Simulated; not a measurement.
# CsLa, r2SCAN: a self-consistent calculation at fixed positions

Program: an electronic-structure code (development build), plane waves with its own PAW datasets. The cell is a known structure type with other elements put in, at an estimated volume. It was generated, and needn't be a real material.

## Input

Lengths are in Å, energies in eV and positions fractional. Keys for the starting density, mixing and convergence are left out.

```yaml
crystal:
  lattice:
    - [0.0, 3.631936, 3.631936]
    - [3.631936, 0.0, 3.631936]
    - [3.631936, 3.631936, 0.0]
  atoms:
    - { symbol: Cs, position: [0.0, 0.0, 0.0] }
    - { symbol: La, position: [0.5, 0.5, 0.5] }
kpoints:
  mp_grid: { grid: [4, 4, 4], shift: [0.0, 0.0, 0.0] }
magnetization:
  spin_polarized: false
scf:
  occupations: { method: cold, width: 0.0993 }
  lower_state_search: "off"
hamiltonian:
  pseudopotentials: { kind: paw }
  xc: r2scan
basis:
  ecutwfc: 500
```

## Result

- Free energy: -11948.3495 eV per cell, -5974.1747 eV per atom (its zero depends on the PAW datasets)
- Energy extrapolated to zero smearing: -11948.3486 eV per cell
- Valence electrons: 20
- k-points at the start of the run: 8
- Spin: not polarised

Electrons near each atom are the smooth valence density's integral over a sphere (radii in Å: Cs 1.40, La 1.40). The spheres may overlap, only waves up to 11 Å⁻¹ are summed, and the values aren't ionic charges.

| Atom | Electrons |
|---|---|
| Cs 1 | 6.73 |
| La 2 | 8.15 |

Long-wave Fourier components of the smooth valence density, as its integral over the cell times exp(-iG·r), in electrons:

| h k l | d, Å | Re | Im |
|---|---|---|---|
| 1 1 1 | 4.194 | -1.24 | 0.00 |
| 0 1 0 | 4.194 | -1.24 | 0.00 |
| 1 0 0 | 4.194 | -1.24 | 0.00 |
| 0 0 1 | 4.194 | -1.24 | 0.00 |
| 0 1 1 | 3.632 | 8.99 | 0.00 |
| 1 0 1 | 3.632 | 8.99 | 0.00 |
| 1 1 0 | 3.632 | 8.99 | 0.00 |
| 1 1 2 | 2.568 | 5.10 | 0.00 |
| 1 2 1 | 2.568 | 5.10 | 0.00 |
| 1 -1 0 | 2.568 | 5.10 | 0.00 |
| 2 1 1 | 2.568 | 5.10 | 0.00 |
| 0 1 -1 | 2.568 | 5.10 | 0.00 |
| 1 0 -1 | 2.568 | 5.10 | 0.00 |
| 0 2 1 | 2.190 | -0.89 | 0.00 |

This state isn't known to be the ground state.
